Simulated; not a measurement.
# BaRhO3, a composed functional: a self-consistent calculation at fixed positions

Program: an electronic-structure code (development build), plane waves with its own PAW datasets. The cell is a known structure type with other elements put in, at an estimated volume. It was generated, and needn't be a real material.

## Input

Lengths are in Å, energies in eV and positions fractional. Keys for the starting density, mixing and convergence are left out.

```yaml
crystal:
  lattice:
    - [4.008482, 0.0, 0.0]
    - [0.0, 4.008482, 0.0]
    - [0.0, 0.0, 4.008482]
  atoms:
    - { symbol: Ba, position: [0.5, 0.5, 0.5] }
    - { symbol: Rh, position: [0.0, 0.0, 0.0] }
    - { symbol: O, position: [0.0, 0.5, 0.0] }
    - { symbol: O, position: [0.5, 0.0, 0.0] }
    - { symbol: O, position: [0.0, 0.0, 0.5] }
kpoints:
  mp_grid: { grid: [3, 3, 3], shift: [0, 0, 0] }
magnetization:
  spin_polarized: false
scf:
  occupations: { method: fermi_dirac }
hamiltonian:
  pseudopotentials: { kind: paw }
  xc: { exchange: pbesol, correlation: pbesol, exx: { coeff: 0.33 } }
basis:
  ecutwfc: 420
```

## Result

The hybrid ran on the mesh above. Its free energy and density were then corrected to a 5×5×5 mesh, by adding the change that a PBEsol run showed between the two meshes.

- Free energy: -13953.6215 eV per cell, -2790.7243 eV per atom (its zero depends on the PAW datasets)
- Valence electrons: 45
- k-points at the start of the run: 4
- Spin: not polarised

Electrons near each atom are the smooth valence density's integral over a sphere (radii in Å: Ba 1.40, Rh 1.40, O 0.95). The spheres may overlap, only waves up to 11 Å⁻¹ are summed, and the values aren't ionic charges.

| Atom | Electrons |
|---|---|
| Ba 1 | 7.38 |
| Rh 2 | 16.63 |
| O 3 | 5.70 |
| O 4 | 5.70 |
| O 5 | 5.70 |

Long-wave Fourier components of the smooth valence density, as the integral over the cell of the density times exp(-iG·r), in electrons:

| h k l | d, Å | Re | Im |
|---|---|---|---|
| 0 0 1 | 4.008 | 12.5 | 0.00 |
| 0 1 0 | 4.008 | 12.5 | 0.00 |
| 1 0 0 | 4.008 | 12.5 | 0.00 |
| 0 1 1 | 2.834 | 8.62 | 0.00 |
| 0 1 -1 | 2.834 | 8.62 | 0.00 |
| 1 0 1 | 2.834 | 8.62 | 0.00 |
| 1 0 -1 | 2.834 | 8.62 | 0.00 |
| 1 1 0 | 2.834 | 8.62 | 0.00 |
| 1 -1 0 | 2.834 | 8.62 | 0.00 |
| 1 1 1 | 2.314 | -4.52 | 0.00 |
| 1 1 -1 | 2.314 | -4.52 | 0.00 |
| 1 -1 1 | 2.314 | -4.52 | 0.00 |
| 1 -1 -1 | 2.314 | -4.52 | 0.00 |
| 0 0 2 | 2.004 | 16.5 | 0.00 |

This state isn't known to be the ground state.
